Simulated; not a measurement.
# AsCe, r2SCAN: a self-consistent calculation at fixed positions

Program: an electronic-structure code (development build), plane waves with its own PAW datasets. The cell is a known structure type with other elements put in, at an estimated volume. It was generated, and needn't be a real material.

## Input

Lengths are in Å, energies in eV and positions fractional. Keys for the starting density, mixing and convergence are left out.

```yaml
crystal:
  lattice:
    - [0.0, 2.894231, 2.894231]
    - [2.894231, 0.0, 2.894231]
    - [2.894231, 2.894231, 0.0]
  atoms:
    - { symbol: As, position: [0.5, 0.5, 0.5] }
    - { symbol: Ce, position: [0.0, 0.0, 0.0] }
kpoints:
  mp_grid: { grid: [5, 5, 5], shift: [0.0, 0.0, 0.0] }
magnetization:
  spin_polarized: false
scf:
  occupations: { method: fermi_dirac, width: 0.1227 }
  lower_state_search: standard
hamiltonian:
  pseudopotentials: { kind: paw }
  xc: r2scan
basis:
  ecutwfc: 500
```

## Result

- Free energy: -11457.5067 eV per cell, -5728.7534 eV per atom (its zero depends on the PAW datasets)
- Energy extrapolated to zero smearing: -11457.3986 eV per cell
- Valence electrons: 27
- k-points at the start of the run: 10
- Spin: not polarised

Electrons near each atom are the smooth valence density's integral over a sphere (radii in Å: As 1.40, Ce 1.40). The spheres may overlap, only waves up to 11 Å⁻¹ are summed, and the values aren't ionic charges.

| Atom | Electrons |
|---|---|
| As 1 | 14.39 |
| Ce 2 | 9.35 |

Long-wave Fourier components of the smooth valence density, as its integral over the cell times exp(-iG·r), in electrons:

| h k l | d, Å | Re | Im |
|---|---|---|---|
| 0 0 1 | 3.342 | -5.50 | 0.00 |
| 0 1 0 | 3.342 | -5.50 | 0.00 |
| 1 0 0 | 3.342 | -5.50 | 0.00 |
| 1 1 1 | 3.342 | -5.50 | 0.00 |
| 0 1 1 | 2.894 | 14.1 | 0.00 |
| 1 0 1 | 2.894 | 14.1 | 0.00 |
| 1 1 0 | 2.894 | 14.1 | 0.00 |
| 0 1 -1 | 2.046 | 8.92 | 0.00 |
| 1 0 -1 | 2.046 | 8.92 | 0.00 |
| 1 1 2 | 2.046 | 8.92 | 0.00 |
| 1 -1 0 | 2.046 | 8.92 | 0.00 |
| 1 2 1 | 2.046 | 8.92 | 0.00 |
| 2 1 1 | 2.046 | 8.92 | 0.00 |
| 0 1 2 | 1.745 | -5.47 | 0.00 |

This state isn't known to be the ground state.
